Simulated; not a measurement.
# Be2, r2SCAN: a self-consistent calculation at fixed positions

Program: an electronic-structure code (development build), plane waves with its own PAW datasets. The cell matches entry 9012013 of the Crystallography Open Database, at 1.036 times its volume per atom.

## Input

Lengths are in Å, energies in eV and positions fractional. Keys for the starting density, mixing and convergence are left out.

```yaml
crystal:
  lattice:
    - [2.31964423, 0.0, 0.0]
    - [-1.15982211, 2.00887079, 0.0]
    - [0.0, 0.0, 3.63464561]
  atoms:
    - { symbol: Be, position: [0.33333, 0.66667, 0.25] }
    - { symbol: Be, position: [0.66666, 0.33333, 0.75] }
kpoints:
  mp_grid: { grid: [9, 9, 5], shift: [0.0, 0.0, 0.5] }
magnetization:
  spin_polarized: false
scf:
  occupations: { method: fermi_dirac }
  lower_state_search: "off"
hamiltonian:
  pseudopotentials: { kind: paw }
  xc: r2scan
basis:
  ecutwfc: 500
```

## Result

- Free energy: -186.6681 eV per cell, -93.3340 eV per atom (its zero depends on the PAW datasets)
- Energy extrapolated to zero smearing: -186.6659 eV per cell
- Valence electrons: 4
- k-points at the start of the run: 36
- Spin: not polarised

Electrons near each atom are the smooth valence density's integral over a sphere (radii in Å: Be 1.31). The spheres may overlap, only waves up to 11 Å⁻¹ are summed, and the values aren't ionic charges.

| Atom | Electrons |
|---|---|
| Be 1 | 2.24 |
| Be 2 | 2.24 |

Long-wave Fourier components of the smooth valence density, as its integral over the cell times exp(-iG·r), in electrons:

| h k l | d, Å | Re | Im |
|---|---|---|---|
| 0 1 0 | 2.009 | -0.07 | 0.00 |
| 1 0 0 | 2.009 | -0.07 | 0.00 |
| 1 -1 0 | 2.009 | -0.07 | 0.00 |
| 0 0 2 | 1.817 | 0.07 | 0.00 |
| 0 1 1 | 1.758 | -0.10 | 0.00 |
| 0 1 -1 | 1.758 | 0.10 | 0.00 |
| 1 0 1 | 1.758 | 0.10 | 0.00 |
| 1 0 -1 | 1.758 | -0.10 | 0.00 |
| 1 -1 1 | 1.758 | -0.10 | 0.00 |
| 1 -1 -1 | 1.758 | 0.10 | 0.00 |
| 0 1 2 | 1.348 | -0.04 | 0.00 |
| 0 1 -2 | 1.348 | -0.04 | 0.00 |
| 1 0 2 | 1.348 | -0.04 | 0.00 |
| 1 0 -2 | 1.348 | -0.04 | 0.00 |

This state isn't known to be the ground state.
